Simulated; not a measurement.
# Ni2S2Tl, a composed functional: a self-consistent calculation at fixed positions

Program: an electronic-structure code (development build), plane waves with its own PAW datasets. The cell matches entry 1538745 of the Crystallography Open Database, at 1.009 times its volume per atom.

## Input

Lengths are in Å, energies in eV and positions fractional. Keys for the starting density, mixing and convergence are left out.

```yaml
crystal:
  lattice:
    - [0.0, 3.803495, 0.0]
    - [3.803495, 0.0, 0.0]
    - [1.901747, 1.901747, -6.404355]
  atoms:
    - { symbol: Ni, position: [0.75, 0.25, 0.5] }
    - { symbol: Ni, position: [0.25, 0.75, 0.5] }
    - { symbol: S, position: [0.36, 0.36, 0.28] }
    - { symbol: S, position: [0.64, 0.64, 0.72] }
    - { symbol: Tl, position: [0.0, 0.0, 0.0] }
kpoints:
  mp_grid: { grid: [3, 3, 2], shift: [0, 0, 0] }
magnetization:
  spin_polarized: false
scf:
  occupations: { method: fermi_dirac }
hamiltonian:
  pseudopotentials: { kind: paw }
  xc: { exchange: pbe, correlation: pbe, exx: { coeff: 0.29 } }
basis:
  ecutwfc: 420
```

## Result

The hybrid ran on the mesh above. Its free energy and density were then corrected to a 5×5×3 mesh, by adding the change that a PBE run showed between the two meshes.

- Free energy: -24926.0475 eV per cell, -4985.2095 eV per atom (its zero depends on the PAW datasets)
- Valence electrons: 61
- k-points at the start of the run: 8
- Spin: not polarised

Electrons near each atom are the smooth valence density's integral over a sphere (radii in Å: Ni 1.38, S 1.32, Tl 1.40). The spheres may overlap, only waves up to 11 Å⁻¹ are summed, and the values aren't ionic charges.

| Atom | Electrons |
|---|---|
| Ni 1 | 17.70 |
| Ni 2 | 17.70 |
| S 3 | 5.32 |
| S 4 | 5.32 |
| Tl 5 | 11.19 |

Long-wave Fourier components of the smooth valence density, as its integral over the cell times exp(-iG·r), in electrons:

| h k l | d, Å | Re | Im |
|---|---|---|---|
| 0 0 1 | 6.404 | -24.4 | 0.00 |
| 0 1 1 | 3.646 | 3.90 | 0.00 |
| 1 0 1 | 3.646 | 3.90 | 0.00 |
| 0 1 0 | 3.646 | 3.90 | 0.00 |
| 1 0 0 | 3.646 | 3.90 | 0.00 |
| 0 0 2 | 3.202 | 30.1 | 0.00 |
| 0 1 2 | 2.840 | 10.6 | 0.00 |
| 1 0 2 | 2.840 | 10.6 | 0.00 |
| 0 1 -1 | 2.840 | 10.6 | 0.00 |
| 1 0 -1 | 2.840 | 10.6 | 0.00 |
| 1 1 1 | 2.689 | -15.5 | 0.00 |
| 1 -1 0 | 2.689 | -15.5 | 0.00 |
| 1 1 0 | 2.480 | 29.5 | 0.00 |
| 1 1 2 | 2.480 | 29.5 | 0.00 |

This state isn't known to be the ground state.
